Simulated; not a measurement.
# Ru4Se8, r2SCAN: a self-consistent calculation at fixed positions

Program: an electronic-structure code (development build), plane waves with its own PAW datasets. The cell matches entry 1539207 of the Crystallography Open Database, at 0.973 times its volume per atom.

## Input

Lengths are in Å, energies in eV and positions fractional. Keys for the starting density, mixing and convergence are left out.

```yaml
crystal:
  lattice:
    - [5.867578, 0.0, 0.0]
    - [0.0, 5.867578, 0.0]
    - [0.0, 0.0, 5.867578]
  atoms:
    - { symbol: Ru, position: [0.0, 0.0, 0.0] }
    - { symbol: Ru, position: [0.5, 0.0, 0.5] }
    - { symbol: Ru, position: [0.5, 0.5, 0.0] }
    - { symbol: Ru, position: [0.0, 0.5, 0.5] }
    - { symbol: Se, position: [0.38, 0.38, 0.38] }
    - { symbol: Se, position: [0.12, 0.62, 0.88] }
    - { symbol: Se, position: [0.88, 0.12, 0.62] }
    - { symbol: Se, position: [0.62, 0.88, 0.12] }
    - { symbol: Se, position: [0.62, 0.62, 0.62] }
    - { symbol: Se, position: [0.88, 0.38, 0.12] }
    - { symbol: Se, position: [0.12, 0.88, 0.38] }
    - { symbol: Se, position: [0.38, 0.12, 0.88] }
kpoints:
  mp_grid: { grid: [3, 3, 3], shift: [0.0, 0.0, 0.0] }
magnetization:
  spin_polarized: false
scf:
  occupations: { method: fermi_dirac }
  lower_state_search: "off"
hamiltonian:
  pseudopotentials: { kind: paw }
  xc: r2scan
basis:
  ecutwfc: 500
```

## Result

- Free energy: -67393.8500 eV per cell, -5616.1542 eV per atom (its zero depends on the PAW datasets)
- Energy extrapolated to zero smearing: -67393.8402 eV per cell
- Valence electrons: 192
- k-points at the start of the run: 4
- Spin: not polarised

Electrons near each atom are the smooth valence density's integral over a sphere (radii in Å: Ru 1.40, Se 1.40). The spheres may overlap, only waves up to 11 Å⁻¹ are summed, and the values aren't ionic charges.

| Atom | Electrons |
|---|---|
| Ru 1 | 15.52 |
| Ru 2 | 15.52 |
| Ru 3 | 15.52 |
| Ru 4 | 15.52 |
| Se 5 | 15.34 |
| Se 6 | 15.34 |
| Se 7 | 15.34 |
| Se 8 | 15.34 |
| Se 9 | 15.34 |
| Se 10 | 15.34 |
| Se 11 | 15.34 |
| Se 12 | 15.34 |

Long-wave Fourier components of the smooth valence density, as its integral over the cell times exp(-iG·r), in electrons:

| h k l | d, Å | Re | Im |
|---|---|---|---|
| 1 1 1 | 3.388 | 6.85 | 0.00 |
| 1 1 -1 | 3.388 | 6.85 | 0.00 |
| 1 -1 1 | 3.388 | 6.85 | 0.00 |
| 1 -1 -1 | 3.388 | 6.85 | 0.00 |
| 0 0 2 | 2.934 | 43.4 | 0.00 |
| 0 2 0 | 2.934 | 43.4 | 0.00 |
| 2 0 0 | 2.934 | 43.4 | 0.00 |
| 0 2 1 | 2.624 | 53.9 | 0.00 |
| 0 2 -1 | 2.624 | -53.9 | 0.00 |
| 1 0 2 | 2.624 | 53.9 | 0.00 |
| 1 0 -2 | 2.624 | -53.9 | 0.00 |
| 2 1 0 | 2.624 | 53.9 | 0.00 |
| 2 -1 0 | 2.624 | -53.9 | 0.00 |
| 1 1 2 | 2.395 | -36.7 | 0.00 |

This state isn't known to be the ground state.
